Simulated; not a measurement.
# H4Ti2Ta2, r2SCAN: a self-consistent calculation at fixed positions

Program: an electronic-structure code (development build), plane waves with its own PAW datasets. The cell is a known structure type with other elements put in, at an estimated volume. It was generated, and needn't be a real material.

## Input

Lengths are in Å, energies in eV and positions fractional. Keys for the starting density, mixing and convergence are left out.

```yaml
crystal:
  lattice:
    - [4.861848, 0.0, 0.0]
    - [-0.595329, 4.813818, 0.0]
    - [0.0, 0.0, 2.927642]
  atoms:
    - { symbol: H, position: [0.0, 0.0, 0.0] }
    - { symbol: Ti, position: [0.274, 0.231, 0.5] }
    - { symbol: Ti, position: [0.726, 0.769, 0.5] }
    - { symbol: H, position: [0.5, 0.0, 0.0] }
    - { symbol: H, position: [0.0, 0.5, 0.5] }
    - { symbol: H, position: [0.5, 0.5, 0.0] }
    - { symbol: Ta, position: [0.2, 0.736, 0.0] }
    - { symbol: Ta, position: [0.8, 0.264, 0.0] }
kpoints:
  mp_grid: { grid: [4, 4, 6], shift: [0.5, 0.5, 0.5] }
magnetization:
  spin_polarized: false
scf:
  occupations: { method: fermi_dirac, width: 0.0473 }
  lower_state_search: "off"
hamiltonian:
  pseudopotentials: { kind: paw }
  xc: r2scan
basis:
  ecutwfc: 500
```

## Result

- Free energy: -24961.4036 eV per cell, -3120.1755 eV per atom (its zero depends on the PAW datasets)
- Energy extrapolated to zero smearing: -24961.3905 eV per cell
- Valence electrons: 54
- k-points at the start of the run: 24
- Spin: not polarised

Electrons near each atom are the smooth valence density's integral over a sphere (radii in Å: H 0.66, Ti 1.40, Ta 1.40). The spheres may overlap, only waves up to 11 Å⁻¹ are summed, and the values aren't ionic charges.

| Atom | Electrons |
|---|---|
| H 1 | 0.86 |
| Ti 2 | 11.29 |
| Ti 3 | 11.29 |
| H 4 | 0.78 |
| H 5 | 0.77 |
| H 6 | 0.73 |
| Ta 7 | 11.81 |
| Ta 8 | 11.81 |

Long-wave Fourier components of the smooth valence density, as its integral over the cell times exp(-iG·r), in electrons:

| h k l | d, Å | Re | Im |
|---|---|---|---|
| 1 0 0 | 4.825 | 3.21 | 0.00 |
| 0 1 0 | 4.814 | 0.63 | 0.00 |
| 1 -1 0 | 3.639 | 0.39 | 0.00 |
| 1 1 0 | 3.216 | -2.20 | 0.00 |
| 0 0 1 | 2.928 | -0.31 | 0.00 |
| 1 0 1 | 2.503 | 4.06 | 0.00 |
| 1 0 -1 | 2.503 | 4.06 | 0.00 |
| 0 1 1 | 2.501 | -1.32 | 0.00 |
| 0 1 -1 | 2.501 | -1.32 | 0.00 |
| 2 0 0 | 2.413 | -17.2 | 0.00 |
| 0 2 0 | 2.407 | -19.0 | 0.00 |
| 1 -1 1 | 2.281 | -18.4 | 0.00 |
| 1 -1 -1 | 2.281 | -18.4 | 0.00 |
| 2 -1 0 | 2.271 | -8.97 | 0.00 |

This state isn't known to be the ground state.
